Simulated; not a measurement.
# RbScS2, PBEsol: a self-consistent calculation at fixed positions

Program: an electronic-structure code (development build), plane waves with its own PAW datasets. The cell is strained, with displaced atoms. It was generated, and needn't be a real material.

## Input

Lengths are in Å, energies in eV and positions fractional. Keys for the starting density, mixing and convergence are left out.

```yaml
crystal:
  lattice:
    - [1.83333, 3.195118, -0.109918]
    - [-1.996099, 3.289093, -0.056713]
    - [-0.050655, -2.351102, 7.529524]
  atoms:
    - { symbol: Rb, position: [0.015728, 0.004585, 0.994372] }
    - { symbol: Sc, position: [0.465194, 0.578704, 0.482701] }
    - { symbol: S, position: [0.246342, 0.282806, 0.689758] }
    - { symbol: S, position: [0.777831, 0.72468, 0.297319] }
kpoints:
  mp_grid: { grid: [6, 5, 3], shift: [0.5, 0.5, 0.5] }
magnetization:
  spin_polarized: false
scf:
  occupations: { method: gaussian, width: 0.1056 }
  lower_state_search: "off"
hamiltonian:
  pseudopotentials: { kind: paw }
  xc: pbesol
basis:
  ecutwfc: 420
```

## Result

- Free energy: -7104.8509 eV per cell, -1776.2127 eV per atom (its zero depends on the PAW datasets)
- Energy extrapolated to zero smearing: -7104.8509 eV per cell
- Valence electrons: 32
- k-points at the start of the run: 45
- Spin: not polarised

Electrons near each atom are the smooth valence density's integral over a sphere (radii in Å: Rb 1.40, Sc 1.40, S 1.32). The spheres may overlap, only waves up to 11 Å⁻¹ are summed, and the values aren't ionic charges.

| Atom | Electrons |
|---|---|
| Rb 1 | 7.52 |
| Sc 2 | 9.60 |
| S 3 | 5.34 |
| S 4 | 5.45 |

Long-wave Fourier components of the smooth valence density, as its integral over the cell times exp(-iG·r), in electrons:

| h k l | d, Å | Re | Im |
|---|---|---|---|
| 0 0 1 | 7.464 | -5.60 | -0.89 |
| 0 0 2 | 3.732 | 6.69 | 1.48 |
| 0 1 0 | 3.330 | -2.42 | 3.15 |
| 1 1 -1 | 3.227 | 0.85 | 1.40 |
| 0 1 -1 | 3.226 | 4.80 | -3.77 |
| 1 0 0 | 3.166 | -1.32 | -1.90 |
| 1 0 -1 | 3.139 | 5.26 | 0.79 |
| 1 1 0 | 3.066 | 4.89 | -1.76 |
| 0 1 1 | 2.885 | 14.6 | -2.18 |
| 1 1 -2 | 2.867 | 12.7 | -4.23 |
| 1 0 1 | 2.733 | 13.1 | 1.45 |
| 0 1 -2 | 2.693 | 2.50 | 3.07 |
| 1 0 -2 | 2.681 | 0.11 | -1.00 |
| 1 1 1 | 2.560 | -1.11 | 0.58 |

This state isn't known to be the ground state.
